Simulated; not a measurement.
# S3SeGeHgCu2, a composed functional: a self-consistent calculation at fixed positions

Program: an electronic-structure code (development build), plane waves with its own PAW datasets. The cell is a crystal's, with a point defect. It was generated, and needn't be a real material.

## Input

Lengths are in Å, energies in eV and positions fractional. Keys for the starting density, mixing and convergence are left out.

```yaml
crystal:
  lattice:
    - [-0.041117, 5.457559, 0.101137]
    - [5.731703, -0.041117, 0.069201]
    - [2.778818, 2.611068, -5.021474]
  atoms:
    - { symbol: S, position: [0.417118, 0.432891, 0.749614] }
    - { symbol: Se, position: [0.632845, 0.124155, 0.237407] }
    - { symbol: S, position: [0.862205, 0.838874, 0.746941] }
    - { symbol: S, position: [0.143701, 0.59892, 0.270979] }
    - { symbol: Ge, position: [0.466582, 0.485384, 0.032002] }
    - { symbol: Hg, position: [0.025848, 0.966373, 0.99751] }
    - { symbol: Cu, position: [0.730819, 0.249132, 0.500878] }
    - { symbol: Cu, position: [0.292829, 0.721805, 0.456631] }
kpoints:
  mp_grid: { grid: [4, 4, 4], shift: [0.5, 0.0, 0.5] }
magnetization:
  spin_polarized: false
scf:
  occupations: { method: fermi_dirac }
  lower_state_search: "off"
hamiltonian:
  pseudopotentials: { kind: paw }
  xc:
    exchange: { pbe: { weight: 1.0, kappa: 1.229, mu: 0.2696 } }
    correlation: lyp
total_charge: -2
basis:
  ecutwfc: 420
```

## Result

- Free energy: -39745.5437 eV per cell, -4968.1930 eV per atom (its zero depends on the PAW datasets)
- Energy extrapolated to zero smearing: -39745.4980 eV per cell
- Valence electrons: 108
- k-points at the start of the run: 32
- Spin: not polarised

Electrons near each atom are the smooth valence density's integral over a sphere (radii in Å: S 1.32, Se 1.40, Ge 1.40, Hg 1.40, Cu 1.40). The spheres may overlap, only waves up to 11 Å⁻¹ are summed, and the values aren't ionic charges.

| Atom | Electrons |
|---|---|
| S 1 | 5.81 |
| Se 2 | 15.47 |
| S 3 | 5.57 |
| S 4 | 6.02 |
| Ge 5 | 13.76 |
| Hg 6 | 18.97 |
| Cu 7 | 18.66 |
| Cu 8 | 19.12 |

Long-wave Fourier components of the smooth valence density, as its integral over the cell times exp(-iG·r), in electrons:

| h k l | d, Å | Re | Im |
|---|---|---|---|
| 0 0 1 | 5.103 | -4.80 | -15.8 |
| 0 1 0 | 5.051 | 5.93 | -2.94 |
| 0 1 1 | 4.943 | 3.95 | -2.27 |
| 1 0 0 | 4.888 | -9.22 | 3.20 |
| 1 0 1 | 4.736 | 10.6 | 4.25 |
| 1 -1 0 | 3.981 | -14.3 | 2.47 |
| 1 1 1 | 3.920 | 3.77 | -1.74 |
| 1 1 0 | 3.178 | 53.6 | 23.6 |
| 1 -1 -1 | 3.154 | 45.4 | -29.8 |
| 1 -1 1 | 3.124 | 52.3 | 13.3 |
| 1 1 2 | 3.044 | 50.1 | -10.4 |
| 0 1 -1 | 2.958 | 9.55 | 5.39 |
| 1 0 -1 | 2.937 | 6.61 | -12.2 |
| 0 1 2 | 2.893 | -12.7 | 5.30 |

This state isn't known to be the ground state.
